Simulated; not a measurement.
# Lu2Ni2, PBE with spin-orbit coupling: a self-consistent calculation at fixed positions

Program: an electronic-structure code (development build), plane waves with its own PAW datasets. The cell is a known structure type with other elements put in, at an estimated volume. It was generated, and needn't be a real material.

## Input

Lengths are in Å, energies in eV and positions fractional. Keys for the starting density, mixing and convergence are left out.

```yaml
crystal:
  lattice:
    - [6.50135, 0.0, 0.0]
    - [0.0, 3.250675, 0.0]
    - [0.0, 0.0, 3.250675]
  atoms:
    - { symbol: Lu, position: [0.0, 0.0, 0.0] }
    - { symbol: Ni, position: [0.25, 0.5, 0.5], spin: 1.58, spin_axis: [0.0, 0.0, 1.0] }
    - { symbol: Lu, position: [0.5, 0.0, 0.0] }
    - { symbol: Ni, position: [0.75, 0.5, 0.5], spin: 1.58, spin_axis: [0.86603, 0.0, 0.5] }
kpoints:
  mp_grid: { grid: [3, 6, 6], shift: [0.0, 0.5, 0.5] }
magnetization:
  noncollinear: true
  spin_orbit: true
scf:
  occupations: { method: fermi_dirac, width: 0.0968 }
hamiltonian:
  pseudopotentials: { kind: paw_fr }
  xc: pbe
basis:
  ecutwfc: 420
```

## Result

The moments were held by a constraint that the input above leaves out: spin_locking {"lock_directions": true}.

- Free energy: -41180.9972 eV per cell, -10295.2493 eV per atom (its zero depends on the PAW datasets)
- Energy extrapolated to zero smearing: -41180.9524 eV per cell
- Valence electrons: 86
- k-points at the start of the run: 27
- Spin: spinor wavefunctions, with every site's spin moment under 0.01 μB

Electrons near each atom are the smooth valence density's integral over a sphere (radii in Å: Lu 1.40, Ni 1.38). The spheres may overlap, only waves up to 11 Å⁻¹ are summed, and the values aren't ionic charges.

| Atom | Electrons |
|---|---|
| Lu 1 | 23.07 |
| Ni 2 | 17.64 |
| Lu 3 | 23.07 |
| Ni 4 | 17.64 |

Long-wave Fourier components of the smooth valence density, as the integral over the cell of the density times exp(-iG·r), in electrons:

| h k l | d, Å | Re | Im |
|---|---|---|---|
| 0 0 1 | 3.251 | 7.63 | 0.00 |
| 0 1 0 | 3.251 | 7.63 | 0.00 |
| 2 0 0 | 3.251 | 7.61 | 0.00 |
| 0 1 1 | 2.299 | 51.7 | 0.00 |
| 0 1 -1 | 2.299 | 51.7 | 0.00 |
| 2 0 1 | 2.299 | 51.7 | 0.00 |
| 2 0 -1 | 2.299 | 51.7 | 0.00 |
| 2 1 0 | 2.299 | 51.7 | 0.00 |
| 2 -1 0 | 2.299 | 51.7 | 0.00 |
| 2 1 1 | 1.877 | 3.82 | 0.00 |
| 2 1 -1 | 1.877 | 3.82 | 0.00 |
| 2 -1 1 | 1.877 | 3.82 | 0.00 |
| 2 -1 -1 | 1.877 | 3.82 | 0.00 |
| 0 0 2 | 1.625 | 36.5 | 0.00 |
